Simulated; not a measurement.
# Cu2S2Be, CAM-B3LYP: a self-consistent calculation at fixed positions

Program: an electronic-structure code (development build), plane waves with its own PAW datasets. The cell is a known structure type with other elements put in, at an estimated volume. It was generated, and needn't be a real material.

## Input

Lengths are in Å, energies in eV and positions fractional. Keys for the starting density, mixing and convergence are left out.

```yaml
crystal:
  lattice:
    - [0.0, 3.5580629, 0.0]
    - [3.5580629, 0.0, 0.0]
    - [1.77903195, 1.77903195, -5.99109584]
  atoms:
    - { symbol: Cu, position: [0.75, 0.25, 0.5], spin: 1.0 }
    - { symbol: Cu, position: [0.25, 0.75, 0.5], spin: 1.0 }
    - { symbol: S, position: [0.36, 0.36, 0.28], spin: 0.0 }
    - { symbol: S, position: [0.64, 0.64, 0.72], spin: 0.0 }
    - { symbol: Be, position: [0.0, 0.0, 0.0], spin: 0.0 }
kpoints:
  mp_grid: { grid: [5, 5, 3], shift: [0, 0, 0] }
magnetization:
  spin_polarized: true
scf:
  occupations: { method: fermi_dirac }
hamiltonian:
  pseudopotentials: { kind: paw }
  xc: cam_b3lyp
basis:
  ecutwfc: 420
```

## Result

- Free energy: -15171.0257 eV per cell, -3034.2051 eV per atom (its zero depends on the PAW datasets)
- Energy extrapolated to zero smearing: -15171.0247 eV per cell
- Valence electrons: 52
- k-points at the start of the run: 24
- Spin: collinear
- Total spin moment of the cell: about -0.1 μB

Electrons near each atom are the smooth valence density's integral over a sphere (radii in Å: Cu 1.40, S 1.32, Be 1.31). The spheres may overlap, only waves up to 11 Å⁻¹ are summed, and the values aren't ionic charges. The spin moments are the program's own, from other spheres that don't overlap.

| Atom | Electrons | Spin moment, μB |
|---|---|---|
| Cu 1 | 19.40 | 0.02 |
| Cu 2 | 19.40 | 0.02 |
| S 3 | 5.63 | 0.02 |
| S 4 | 5.63 | 0.02 |
| Be 5 | 0.85 | -0.09 |

Long-wave Fourier components of the smooth valence density, as its integral over the cell times exp(-iG·r), in electrons:

| h k l | d, Å | Re | Im |
|---|---|---|---|
| 0 0 1 | 5.991 | -35.8 | 0.00 |
| 0 1 0 | 3.411 | -3.69 | 0.00 |
| 0 1 1 | 3.411 | -3.69 | 0.00 |
| 1 0 0 | 3.411 | -3.69 | 0.00 |
| 1 0 1 | 3.411 | -3.69 | 0.00 |
| 0 0 2 | 2.995 | 24.6 | 0.00 |
| 0 1 2 | 2.657 | 3.75 | 0.00 |
| 1 0 2 | 2.657 | 3.75 | 0.00 |
| 0 1 -1 | 2.657 | 3.75 | 0.00 |
| 1 0 -1 | 2.657 | 3.75 | 0.00 |
| 1 1 1 | 2.516 | -23.0 | 0.00 |
| 1 -1 0 | 2.516 | -23.0 | 0.00 |
| 1 1 0 | 2.320 | 25.0 | 0.00 |
| 1 1 2 | 2.320 | 25.0 | 0.00 |

This state isn't known to be the ground state.
